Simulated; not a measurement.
# Au2Si3NdF4, revPBE: a self-consistent calculation at fixed positions

Program: an electronic-structure code (development build), plane waves with its own PAW datasets. The cell is a stack of two films. It was generated, and needn't be a real material.

## Input

Lengths are in Å, energies in eV and positions fractional. Keys for the starting density, mixing and convergence are left out.

```yaml
crystal:
  lattice:
    - [4.46783, 0.063673, -0.054551]
    - [1.915324, 4.986362, -0.053276]
    - [-0.09793, -0.049821, 8.484826]
  atoms:
    - { symbol: Au, position: [0.442784, 0.83352, 0.31699] }
    - { symbol: Au, position: [0.037042, 0.660604, 0.06652] }
    - { symbol: Si, position: [0.688548, 0.467928, 0.160329] }
    - { symbol: Si, position: [0.819533, 0.124952, 0.235379] }
    - { symbol: Nd, position: [0.121887, 0.475492, 0.447324] }
    - { symbol: Si, position: [0.741318, 0.588772, 0.781922] }
    - { symbol: F, position: [0.04755, 0.549258, 0.768328] }
    - { symbol: F, position: [0.539474, 0.769326, 0.63683] }
    - { symbol: F, position: [0.703318, 0.233644, 0.785233] }
    - { symbol: F, position: [0.529478, 0.761943, 0.931234] }
kpoints:
  mp_grid: { grid: [4, 4, 2], shift: [0.5, 0.5, 0.5] }
magnetization:
  spin_polarized: false
scf:
  occupations: { method: fermi_dirac }
  lower_state_search: "off"
hamiltonian:
  pseudopotentials: { kind: paw }
  xc: revpbe
basis:
  ecutwfc: 420
```

## Result

- Free energy: -38804.5498 eV per cell, -3880.4550 eV per atom (its zero depends on the PAW datasets)
- Energy extrapolated to zero smearing: -38804.1883 eV per cell
- Valence electrons: 92
- k-points at the start of the run: 16
- Spin: not polarised

Electrons near each atom are the smooth valence density's integral over a sphere (radii in Å: Au 1.40, Si 1.40, Nd 1.40, F 0.96). The spheres may overlap, only waves up to 11 Å⁻¹ are summed, and the values aren't ionic charges.

| Atom | Electrons |
|---|---|
| Au 1 | 18.02 |
| Au 2 | 17.96 |
| Si 3 | 4.26 |
| Si 4 | 3.73 |
| Nd 5 | 11.53 |
| Si 6 | 8.67 |
| F 7 | 7.02 |
| F 8 | 6.79 |
| F 9 | 6.63 |
| F 10 | 6.79 |

Long-wave Fourier components of the smooth valence density, as its integral over the cell times exp(-iG·r), in electrons:

| h k l | d, Å | Re | Im |
|---|---|---|---|
| 0 0 1 | 8.483 | 4.11 | -9.49 |
| 0 1 0 | 4.958 | -17.1 | 32.2 |
| 0 1 -1 | 4.302 | -14.0 | 13.8 |
| 0 1 1 | 4.259 | 6.84 | 1.51 |
| 0 0 2 | 4.241 | -5.97 | 7.02 |
| 1 0 0 | 4.147 | -0.89 | -2.28 |
| 1 1 0 | 3.995 | -15.0 | -3.77 |
| 1 0 -1 | 3.752 | 21.8 | 5.70 |
| 1 0 1 | 3.700 | -1.11 | 7.93 |
| 1 1 -1 | 3.651 | 8.19 | 10.0 |
| 1 1 1 | 3.578 | 0.29 | 12.4 |
| 0 1 -2 | 3.242 | -11.8 | 1.28 |
| 0 1 2 | 3.205 | -5.60 | 10.2 |
| 1 0 -2 | 2.992 | 8.84 | 4.16 |

This state isn't known to be the ground state.
